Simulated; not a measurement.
# CdMgSn2O6, PBE: a self-consistent calculation at fixed positions

Program: an electronic-structure code (development build), plane waves with its own PAW datasets. The cell is a known structure type with other elements put in, then strained and with its atoms displaced. It was generated, and needn't be a real material.

## Input

Lengths are in Å, energies in eV and positions fractional. Keys for the starting density, mixing and convergence are left out.

```yaml
crystal:
  lattice:
    - [2.647803, 4.61455, -0.00911]
    - [-2.655337, 4.6189, -0.012246]
    - [0.005933, -3.091274, 5.814025]
  atoms:
    - { symbol: Cd, position: [0.002356, 0.997156, 0.992621] }
    - { symbol: Mg, position: [0.493044, 0.504068, 0.496237] }
    - { symbol: Sn, position: [0.252623, 0.237304, 0.733957] }
    - { symbol: Sn, position: [0.76643, 0.76077, 0.283448] }
    - { symbol: O, position: [0.765266, 0.763718, 0.840091] }
    - { symbol: O, position: [0.319149, 0.757035, 0.838583] }
    - { symbol: O, position: [0.773495, 0.303012, 0.833491] }
    - { symbol: O, position: [0.244308, 0.230856, 0.166475] }
    - { symbol: O, position: [0.683571, 0.237479, 0.159225] }
    - { symbol: O, position: [0.229187, 0.694667, 0.168162] }
kpoints:
  mp_grid: { grid: [4, 4, 3], shift: [0.0, 0.5, 0.0] }
magnetization:
  spin_polarized: false
scf:
  occupations: { method: fermi_dirac }
  lower_state_search: "off"
hamiltonian:
  pseudopotentials: { kind: paw }
  xc: pbe
basis:
  ecutwfc: 420
```

## Result

- Free energy: -25617.4858 eV per cell, -2561.7486 eV per atom (its zero depends on the PAW datasets)
- Energy extrapolated to zero smearing: -25617.4062 eV per cell
- Valence electrons: 94
- k-points at the start of the run: 24
- Spin: not polarised

Electrons near each atom are the smooth valence density's integral over a sphere (radii in Å: Cd 1.40, Mg 1.40, Sn 1.40, O 0.95). The spheres may overlap, only waves up to 11 Å⁻¹ are summed, and the values aren't ionic charges.

| Atom | Electrons |
|---|---|
| Cd 1 | 20.21 |
| Mg 2 | 8.75 |
| Sn 3 | 11.82 |
| Sn 4 | 11.82 |
| O 5 | 5.53 |
| O 6 | 5.53 |
| O 7 | 5.54 |
| O 8 | 5.52 |
| O 9 | 5.50 |
| O 10 | 5.52 |

Long-wave Fourier components of the smooth valence density, as its integral over the cell times exp(-iG·r), in electrons:

| h k l | d, Å | Re | Im |
|---|---|---|---|
| 0 0 1 | 5.807 | 22.6 | 0.69 |
| 1 1 -1 | 4.468 | 6.25 | -0.68 |
| 0 1 0 | 4.446 | 7.85 | 0.51 |
| 1 0 0 | 4.442 | 6.81 | -0.67 |
| 0 1 -1 | 4.074 | 11.9 | -1.72 |
| 1 1 0 | 4.071 | 11.9 | 1.45 |
| 1 0 -1 | 4.067 | 12.3 | -0.65 |
| 1 1 -2 | 3.175 | 27.7 | -0.41 |
| 1 0 1 | 3.159 | 27.4 | -0.48 |
| 0 1 1 | 3.158 | 28.3 | -0.07 |
| 0 0 2 | 2.903 | -7.33 | 3.33 |
| 0 1 -2 | 2.782 | 18.4 | 0.32 |
| 1 0 -2 | 2.778 | 18.1 | -0.90 |
| 1 1 1 | 2.775 | 18.8 | 0.15 |

This state isn't known to be the ground state.
